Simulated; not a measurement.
# Zn2Pd2, PBE: a self-consistent calculation at fixed positions

Program: an electronic-structure code (development build), plane waves with its own PAW datasets. The cell matches entry 1538775 of the Crystallography Open Database, at 1.004 times its volume per atom.

## Input

Lengths are in Å, energies in eV and positions fractional. Keys for the starting density, mixing and convergence are left out.

```yaml
crystal:
  lattice:
    - [4.10509809, 0.0, 0.0]
    - [0.0, 4.10509809, 0.0]
    - [0.0, 0.0, 3.35016054]
  atoms:
    - { symbol: Zn, position: [0.0, 0.5, 0.5] }
    - { symbol: Zn, position: [0.5, 0.0, 0.5] }
    - { symbol: Pd, position: [0.0, 0.0, 0.0] }
    - { symbol: Pd, position: [0.5, 0.5, 0.0] }
kpoints:
  mp_grid: { grid: [5, 5, 5], shift: [0.0, 0.0, 0.5] }
magnetization:
  spin_polarized: false
scf:
  occupations: { method: gaussian, width: 0.2886 }
hamiltonian:
  pseudopotentials: { kind: paw }
  xc: pbe
basis:
  ecutwfc: 420
```

## Result

- Free energy: -20586.0518 eV per cell, -5146.5130 eV per atom (its zero depends on the PAW datasets)
- Energy extrapolated to zero smearing: -20586.0306 eV per cell
- Valence electrons: 60
- k-points at the start of the run: 18
- Spin: not polarised

Electrons near each atom are the smooth valence density's integral over a sphere (radii in Å: Zn 1.40, Pd 1.40). The spheres may overlap, only waves up to 11 Å⁻¹ are summed, and the values aren't ionic charges.

| Atom | Electrons |
|---|---|
| Zn 1 | 11.45 |
| Zn 2 | 11.45 |
| Pd 3 | 17.47 |
| Pd 4 | 17.47 |

Long-wave Fourier components of the smooth valence density, as its integral over the cell times exp(-iG·r), in electrons:

| h k l | d, Å | Re | Im |
|---|---|---|---|
| 0 0 1 | 3.350 | 7.42 | 0.00 |
| 1 1 0 | 2.903 | 6.13 | 0.00 |
| 1 -1 0 | 2.903 | 6.13 | 0.00 |
| 1 1 1 | 2.194 | 30.5 | 0.00 |
| 1 1 -1 | 2.194 | 30.5 | 0.00 |
| 1 -1 1 | 2.194 | 30.5 | 0.00 |
| 1 -1 -1 | 2.194 | 30.5 | 0.00 |
| 0 2 0 | 2.053 | 28.4 | 0.00 |
| 2 0 0 | 2.053 | 28.4 | 0.00 |
| 0 2 1 | 1.750 | 0.47 | 0.00 |
| 0 2 -1 | 1.750 | 0.47 | 0.00 |
| 2 0 1 | 1.750 | 0.47 | 0.00 |
| 2 0 -1 | 1.750 | 0.47 | 0.00 |
| 0 0 2 | 1.675 | 21.7 | 0.00 |

This state isn't known to be the ground state.
